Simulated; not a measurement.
# Co5Ho, PBE: a self-consistent calculation at fixed positions

Program: an electronic-structure code (development build), plane waves with its own PAW datasets. The cell matches entry 1525428 of the Crystallography Open Database, at 1.042 times its volume per atom.

## Input

Lengths are in Å, energies in eV and positions fractional. Keys for the starting density, mixing and convergence are left out.

```yaml
crystal:
  lattice:
    - [4.947645, 0.0, 0.0]
    - [-2.473822, 4.284786, 0.0]
    - [0.0, 0.0, 4.060697]
  atoms:
    - { symbol: Co, position: [0.5, 0.0, 0.5] }
    - { symbol: Co, position: [0.5, 0.5, 0.5] }
    - { symbol: Co, position: [0.0, 0.5, 0.5] }
    - { symbol: Ho, position: [0.0, 0.0, 0.0] }
    - { symbol: Co, position: [0.3333, 0.6667, 0.0] }
    - { symbol: Co, position: [0.6666, 0.3333, 0.0] }
kpoints:
  mp_grid: { grid: [4, 4, 5], shift: [0.0, 0.0, 0.0] }
magnetization:
  spin_polarized: false
scf:
  occupations: { method: fermi_dirac }
  lower_state_search: "off"
hamiltonian:
  pseudopotentials: { kind: paw }
  xc: pbe
basis:
  ecutwfc: 420
```

## Result

- Free energy: -36947.1610 eV per cell, -6157.8602 eV per atom (its zero depends on the PAW datasets)
- Energy extrapolated to zero smearing: -36946.6264 eV per cell
- Valence electrons: 106
- k-points at the start of the run: 21
- Spin: not polarised

Electrons near each atom are the smooth valence density's integral over a sphere (radii in Å: Co 1.39, Ho 1.40). The spheres may overlap, only waves up to 11 Å⁻¹ are summed, and the values aren't ionic charges.

| Atom | Electrons |
|---|---|
| Co 1 | 16.87 |
| Co 2 | 16.87 |
| Co 3 | 16.87 |
| Ho 4 | 18.93 |
| Co 5 | 16.79 |
| Co 6 | 16.79 |

Long-wave Fourier components of the smooth valence density, as its integral over the cell times exp(-iG·r), in electrons:

| h k l | d, Å | Re | Im |
|---|---|---|---|
| 1 0 0 | 4.285 | -12.5 | 0.00 |
| 1 -1 0 | 4.285 | -12.5 | 0.00 |
| 0 1 0 | 4.285 | -12.5 | 0.00 |
| 0 0 1 | 4.061 | 1.86 | 0.00 |
| 1 0 1 | 2.947 | 13.4 | 0.00 |
| 1 0 -1 | 2.947 | 13.4 | 0.00 |
| 1 -1 1 | 2.947 | 13.4 | 0.00 |
| 1 -1 -1 | 2.947 | 13.4 | 0.00 |
| 0 1 1 | 2.947 | 13.4 | 0.00 |
| 0 1 -1 | 2.947 | 13.4 | 0.00 |
| 2 -1 0 | 2.474 | 22.8 | 0.01 |
| 1 1 0 | 2.474 | 22.8 | 0.01 |
| 1 -2 0 | 2.474 | 22.8 | 0.01 |
| 2 0 0 | 2.142 | 30.3 | -0.01 |

This state isn't known to be the ground state.
